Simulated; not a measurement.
# HfZrB4, a composed functional: a self-consistent calculation at fixed positions

Program: an electronic-structure code (development build), plane waves with its own PAW datasets. The cell is a crystal's, with a point defect. It was generated, and needn't be a real material.

## Input

Lengths are in Å, energies in eV and positions fractional. Keys for the starting density, mixing and convergence are left out.

```yaml
crystal:
  lattice:
    - [4.605043, 2.645516, 0.138314]
    - [-1.582794, 2.728272, 0.001726]
    - [0.075689, 0.045908, 3.393938]
  atoms:
    - { symbol: Hf, position: [0.996315, 0.985249, 0.003153] }
    - { symbol: Zr, position: [0.501615, 0.500482, 0.99613] }
    - { symbol: B, position: [0.16775, 0.496008, 0.504142] }
    - { symbol: B, position: [0.669736, 0.004898, 0.506385] }
    - { symbol: B, position: [0.331494, 0.007702, 0.498938] }
    - { symbol: B, position: [0.829237, 0.490979, 0.488918] }
kpoints:
  mp_grid: { grid: [4, 6, 5], shift: [0.5, 0.5, 0.5] }
magnetization:
  spin_polarized: false
scf:
  occupations: { method: cold, width: 0.0318 }
  lower_state_search: "off"
hamiltonian:
  pseudopotentials: { kind: paw }
  xc: { exchange: pbe, correlation: pbe }
basis:
  ecutwfc: 420
```

## Result

- Free energy: -20534.4511 eV per cell, -3422.4085 eV per atom (its zero depends on the PAW datasets)
- Energy extrapolated to zero smearing: -20534.4510 eV per cell
- Valence electrons: 50
- k-points at the start of the run: 60
- Spin: not polarised

Electrons near each atom are the smooth valence density's integral over a sphere (radii in Å: Hf 1.40, Zr 1.40, B 1.15). The spheres may overlap, only waves up to 11 Å⁻¹ are summed, and the values aren't ionic charges.

| Atom | Electrons |
|---|---|
| Hf 1 | 24.52 |
| Zr 2 | 10.60 |
| B 3 | 3.38 |
| B 4 | 3.43 |
| B 5 | 3.38 |
| B 6 | 3.43 |

Long-wave Fourier components of the smooth valence density, as its integral over the cell times exp(-iG·r), in electrons:

| h k l | d, Å | Re | Im |
|---|---|---|---|
| 1 0 0 | 5.305 | 13.1 | 0.65 |
| 0 0 1 | 3.390 | 19.0 | -0.22 |
| 0 1 0 | 3.154 | 11.6 | 1.43 |
| 1 0 1 | 2.927 | 11.4 | -0.10 |
| 1 0 -1 | 2.792 | 11.1 | 0.94 |
| 1 -1 0 | 2.716 | 19.0 | -1.17 |
| 1 1 0 | 2.706 | 18.9 | 1.80 |
| 2 0 0 | 2.653 | 18.5 | 0.62 |
| 0 1 1 | 2.311 | 9.98 | 1.17 |
| 0 1 -1 | 2.308 | 9.92 | 1.78 |
| 1 -1 1 | 2.147 | 18.0 | -1.10 |
| 2 0 1 | 2.144 | 18.3 | 0.38 |
| 1 1 1 | 2.144 | 17.9 | 1.30 |
| 1 -1 -1 | 2.094 | 17.5 | -0.74 |

This state isn't known to be the ground state.
